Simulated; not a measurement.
# OLu, r2SCAN: a self-consistent calculation at fixed positions

Program: an electronic-structure code (development build), plane waves with its own PAW datasets. The cell is a known structure type with other elements put in, at an estimated volume. It was generated, and needn't be a real material.

## Input

Lengths are in Å, energies in eV and positions fractional. Keys for the starting density, mixing and convergence are left out.

```yaml
crystal:
  lattice:
    - [3.219781, 0.0, 0.0]
    - [0.0, 3.219781, 0.0]
    - [0.0, 0.0, 3.219781]
  atoms:
    - { symbol: O, position: [0.0, 0.0, 0.0] }
    - { symbol: Lu, position: [0.5, 0.5, 0.5] }
kpoints:
  mp_grid: { grid: [6, 6, 6], shift: [0.0, 0.0, 0.0] }
magnetization:
  spin_polarized: false
scf:
  occupations: { method: fermi_dirac }
  lower_state_search: "off"
hamiltonian:
  pseudopotentials: { kind: paw }
  xc: r2scan
basis:
  ecutwfc: 500
```

## Result

- Free energy: -15313.0062 eV per cell, -7656.5031 eV per atom (its zero depends on the PAW datasets)
- Energy extrapolated to zero smearing: -15312.9876 eV per cell
- Valence electrons: 31
- k-points at the start of the run: 20
- Spin: not polarised

Electrons near each atom are the smooth valence density's integral over a sphere (radii in Å: O 0.95, Lu 1.40). The spheres may overlap, only waves up to 11 Å⁻¹ are summed, and the values aren't ionic charges.

| Atom | Electrons |
|---|---|
| O 1 | 5.52 |
| Lu 2 | 22.80 |

Long-wave Fourier components of the smooth valence density, as the integral over the cell of the density times exp(-iG·r), in electrons:

| h k l | d, Å | Re | Im |
|---|---|---|---|
| 0 0 1 | 3.220 | -13.2 | 0.00 |
| 0 1 0 | 3.220 | -13.2 | 0.00 |
| 1 0 0 | 3.220 | -13.2 | 0.00 |
| 0 1 1 | 2.277 | 17.7 | 0.00 |
| 0 1 -1 | 2.277 | 17.7 | 0.00 |
| 1 0 1 | 2.277 | 17.7 | 0.00 |
| 1 0 -1 | 2.277 | 17.7 | 0.00 |
| 1 1 0 | 2.277 | 17.7 | 0.00 |
| 1 -1 0 | 2.277 | 17.7 | 0.00 |
| 1 1 1 | 1.859 | -8.97 | 0.00 |
| 1 1 -1 | 1.859 | -8.97 | 0.00 |
| 1 -1 1 | 1.859 | -8.97 | 0.00 |
| 1 -1 -1 | 1.859 | -8.97 | 0.00 |
| 0 0 2 | 1.610 | 11.7 | 0.00 |

This state isn't known to be the ground state.
